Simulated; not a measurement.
# Sr4Si6Ag2, PBE: a self-consistent calculation at fixed positions

Program: an electronic-structure code (development build), plane waves with its own PAW datasets. The cell is a known structure type with other elements put in, then strained and with its atoms displaced. It was generated, and needn't be a real material.

## Input

Lengths are in Å, energies in eV and positions fractional. Keys for the starting density, mixing and convergence are left out.

```yaml
crystal:
  lattice:
    - [-4.201038, 7.242196, 0.122458]
    - [4.15024, 0.044221, 4.266915]
    - [4.341812, 7.323534, -0.110633]
  atoms:
    - { symbol: Sr, position: [0.268075, 0.493568, 0.713965] }
    - { symbol: Sr, position: [0.740504, 0.485859, 0.269426] }
    - { symbol: Sr, position: [0.264517, 0.523283, 0.248859] }
    - { symbol: Sr, position: [0.770682, 0.531202, 0.744994] }
    - { symbol: Si, position: [0.852952, 0.02688, 0.307584] }
    - { symbol: Si, position: [0.182996, 0.048005, 0.687771] }
    - { symbol: Si, position: [0.663583, 0.024094, 0.153754] }
    - { symbol: Si, position: [0.324546, 0.999718, 0.843662] }
    - { symbol: Si, position: [0.152547, 0.021487, 0.133234] }
    - { symbol: Si, position: [0.853371, 0.024894, 0.822595] }
    - { symbol: Ag, position: [0.659988, 0.018292, 0.661813] }
    - { symbol: Ag, position: [0.330444, 0.951966, 0.329682] }
kpoints:
  mp_grid: { grid: [3, 4, 3], shift: [0.0, 0.5, 0.5] }
magnetization:
  spin_polarized: true
scf:
  occupations: { method: fermi_dirac }
hamiltonian:
  pseudopotentials: { kind: paw }
  xc: pbe
basis:
  ecutwfc: 420
```

## Result

- Free energy: -33175.8731 eV per cell, -2764.6561 eV per atom (its zero depends on the PAW datasets)
- Energy extrapolated to zero smearing: -33175.8279 eV per cell
- Valence electrons: 102
- k-points at the start of the run: 18
- Spin: collinear, with every site's spin moment under 0.01 μB

Electrons near each atom are the smooth valence density's integral over a sphere (radii in Å: Sr 1.40, Si 1.40, Ag 1.40). The spheres may overlap, only waves up to 11 Å⁻¹ are summed, and the values aren't ionic charges.

| Atom | Electrons |
|---|---|
| Sr 1 | 8.21 |
| Sr 2 | 8.11 |
| Sr 3 | 8.10 |
| Sr 4 | 8.07 |
| Si 5 | 3.43 |
| Si 6 | 3.59 |
| Si 7 | 3.60 |
| Si 8 | 3.71 |
| Si 9 | 3.55 |
| Si 10 | 3.42 |
| Ag 11 | 18.25 |
| Ag 12 | 18.31 |

Long-wave Fourier components of the smooth valence density, as its integral over the cell times exp(-iG·r), in electrons:

| h k l | d, Å | Re | Im |
|---|---|---|---|
| 1 0 1 | 7.282 | -12.3 | 0.52 |
| 0 0 1 | 5.798 | -15.5 | -0.12 |
| 1 0 0 | 5.745 | -14.6 | -1.07 |
| 0 1 1 | 5.537 | -3.94 | -0.82 |
| 1 -1 0 | 5.479 | -18.1 | 1.83 |
| 0 1 0 | 4.378 | 17.2 | 2.18 |
| 1 -1 -1 | 4.266 | 25.1 | -6.06 |
| 1 0 2 | 3.865 | 22.7 | 1.76 |
| 2 0 1 | 3.819 | 25.1 | 1.05 |
| 1 1 2 | 3.789 | 27.9 | 6.02 |
| 1 1 1 | 3.756 | -16.3 | -7.77 |
| 1 -1 1 | 3.748 | -6.42 | 1.83 |
| 2 -1 1 | 3.734 | 24.5 | -1.54 |
| 0 1 2 | 3.712 | -2.32 | -2.02 |

This state isn't known to be the ground state.
